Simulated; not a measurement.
# Be2K2F8Pb, PBE: a self-consistent calculation at fixed positions

Program: an electronic-structure code (development build), plane waves with its own PAW datasets. The cell is strained, with displaced atoms. It was generated, and needn't be a real material.

## Input

Lengths are in Å, energies in eV and positions fractional. Keys for the starting density, mixing and convergence are left out.

```yaml
crystal:
  lattice:
    - [5.188191, -0.017546, -0.011203]
    - [-2.609291, 4.622031, -0.021373]
    - [-2.613194, 1.507505, 6.978064]
  atoms:
    - { symbol: Be, position: [0.405326, 0.614205, 0.210786] }
    - { symbol: Be, position: [0.598409, 0.395415, 0.793655] }
    - { symbol: K, position: [0.213552, 0.780764, 0.625505] }
    - { symbol: K, position: [0.789996, 0.20762, 0.381837] }
    - { symbol: F, position: [0.316504, 0.658604, 0.980604] }
    - { symbol: F, position: [0.674884, 0.340136, 0.015921] }
    - { symbol: Pb, position: [0.005344, 0.017004, 0.98581] }
    - { symbol: F, position: [0.283123, 0.728143, 0.293259] }
    - { symbol: F, position: [0.268415, 0.269822, 0.275953] }
    - { symbol: F, position: [0.734488, 0.735061, 0.282327] }
    - { symbol: F, position: [0.723426, 0.281007, 0.711132] }
    - { symbol: F, position: [0.271251, 0.275414, 0.708231] }
    - { symbol: F, position: [0.725795, 0.733965, 0.703349] }
kpoints:
  mp_grid: { grid: [4, 4, 3], shift: [0.0, 0.0, 0.5] }
magnetization:
  spin_polarized: false
scf:
  occupations: { method: fermi_dirac }
  lower_state_search: "off"
hamiltonian:
  pseudopotentials: { kind: paw }
  xc: pbe
basis:
  ecutwfc: 420
```

## Result

- Free energy: -21649.8647 eV per cell, -1665.3742 eV per atom (its zero depends on the PAW datasets)
- Energy extrapolated to zero smearing: -21649.8647 eV per cell
- Valence electrons: 92
- k-points at the start of the run: 26
- Spin: not polarised

Electrons near each atom are the smooth valence density's integral over a sphere (radii in Å: Be 1.31, K 1.40, F 0.96, Pb 1.40). The spheres may overlap, only waves up to 11 Å⁻¹ are summed, and the values aren't ionic charges.

| Atom | Electrons |
|---|---|
| Be 1 | 6.75 |
| Be 2 | 6.88 |
| K 3 | 7.89 |
| K 4 | 7.88 |
| F 5 | 6.74 |
| F 6 | 6.75 |
| Pb 7 | 11.67 |
| F 8 | 6.81 |
| F 9 | 6.77 |
| F 10 | 6.80 |
| F 11 | 6.81 |
| F 12 | 6.80 |
| F 13 | 6.77 |

Long-wave Fourier components of the smooth valence density, as its integral over the cell times exp(-iG·r), in electrons:

| h k l | d, Å | Re | Im |
|---|---|---|---|
| 0 0 1 | 6.981 | 5.22 | 1.17 |
| 0 1 0 | 4.516 | -0.59 | -0.77 |
| 1 -1 -1 | 4.431 | 0.52 | -0.27 |
| 1 0 0 | 4.400 | 0.45 | -0.46 |
| 0 1 1 | 4.204 | 4.80 | -1.66 |
| 1 -1 0 | 4.165 | 5.38 | 1.57 |
| 1 0 -1 | 4.156 | 5.90 | -1.52 |
| 0 0 2 | 3.490 | -12.3 | 0.06 |
| 0 1 -1 | 3.481 | -2.30 | -1.30 |
| 1 -1 -2 | 3.425 | -1.33 | 1.03 |
| 1 0 1 | 3.401 | -0.72 | -0.27 |
| 0 1 2 | 3.083 | 9.29 | 1.01 |
| 1 0 -2 | 3.083 | 10.7 | -1.36 |
| 1 -1 1 | 3.080 | 12.5 | -0.14 |

This state isn't known to be the ground state.
